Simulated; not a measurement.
# Al4Li8, a composed functional: a self-consistent calculation at fixed positions

Program: an electronic-structure code (development build), plane waves with its own PAW datasets. The cell is a crystal's, with a point defect. It was generated, and needn't be a real material.

## Input

Lengths are in Å, energies in eV and positions fractional. Keys for the starting density, mixing and convergence are left out.

```yaml
crystal:
  lattice:
    - [-0.062538, 4.341094, 0.124582]
    - [9.137236, -2.301869, -0.055092]
    - [1.364548, -0.164545, -5.341407]
  atoms:
    - { symbol: Al, position: [0.825241, 0.698246, 0.190237] }
    - { symbol: Al, position: [0.179739, 0.31256, 0.770202] }
    - { symbol: Al, position: [0.351203, 0.765825, 0.919815] }
    - { symbol: Al, position: [0.633575, 0.233202, 0.096535] }
    - { symbol: Li, position: [0.969169, 0.005285, 0.998193] }
    - { symbol: Li, position: [0.888919, 0.846197, 0.60792] }
    - { symbol: Li, position: [0.019306, 0.156346, 0.378404] }
    - { symbol: Li, position: [0.198776, 0.442111, 0.16133] }
    - { symbol: Li, position: [0.310296, 0.613018, 0.508922] }
    - { symbol: Li, position: [0.686935, 0.385717, 0.46078] }
    - { symbol: Li, position: [0.438904, 0.9052, 0.323489] }
    - { symbol: Li, position: [0.513706, 0.082975, 0.643926] }
kpoints:
  mp_grid: { grid: [4, 2, 4], shift: [0.0, 0.5, 0.0] }
magnetization:
  spin_polarized: false
scf:
  occupations: { method: fermi_dirac }
  lower_state_search: "off"
hamiltonian:
  pseudopotentials: { kind: paw }
  xc: { exchange: { b88: 0.22, rpbe: 0.78 }, correlation: vwn5 }
basis:
  ecutwfc: 420
```

## Result

- Free energy: -3878.4296 eV per cell, -323.2025 eV per atom (its zero depends on the PAW datasets)
- Energy extrapolated to zero smearing: -3878.3583 eV per cell
- Valence electrons: 36
- k-points at the start of the run: 16
- Spin: not polarised

Electrons near each atom are the smooth valence density's integral over a sphere (radii in Å: Al 1.40, Li 1.40). The spheres may overlap, only waves up to 11 Å⁻¹ are summed, and the values aren't ionic charges.

| Atom | Electrons |
|---|---|
| Al 1 | 2.03 |
| Al 2 | 1.97 |
| Al 3 | 2.02 |
| Al 4 | 1.99 |
| Li 5 | 2.66 |
| Li 6 | 2.68 |
| Li 7 | 2.84 |
| Li 8 | 2.66 |
| Li 9 | 2.66 |
| Li 10 | 2.72 |
| Li 11 | 2.69 |
| Li 12 | 2.65 |

Long-wave Fourier components of the smooth valence density, as its integral over the cell times exp(-iG·r), in electrons:

| h k l | d, Å | Re | Im |
|---|---|---|---|
| 0 1 0 | 8.824 | 2.54 | -0.87 |
| 0 0 1 | 5.336 | -3.31 | -3.00 |
| 0 1 1 | 5.163 | 0.26 | 1.90 |
| 0 2 0 | 4.412 | -0.21 | 1.68 |
| 1 -1 0 | 4.223 | -0.19 | 3.29 |
| 1 0 0 | 4.196 | 0.36 | -1.20 |
| 0 1 -1 | 4.138 | 1.12 | -1.81 |
| 0 2 1 | 3.904 | 0.84 | -0.34 |
| 1 -2 0 | 3.514 | 1.27 | -1.52 |
| 1 -1 -1 | 3.511 | 0.08 | 0.10 |
| 1 1 0 | 3.466 | 1.71 | 1.72 |
| 1 0 1 | 3.305 | 1.72 | -1.62 |
| 1 0 -1 | 3.291 | 3.30 | -0.41 |
| 1 -2 -1 | 3.234 | -2.82 | -1.33 |

This state isn't known to be the ground state.
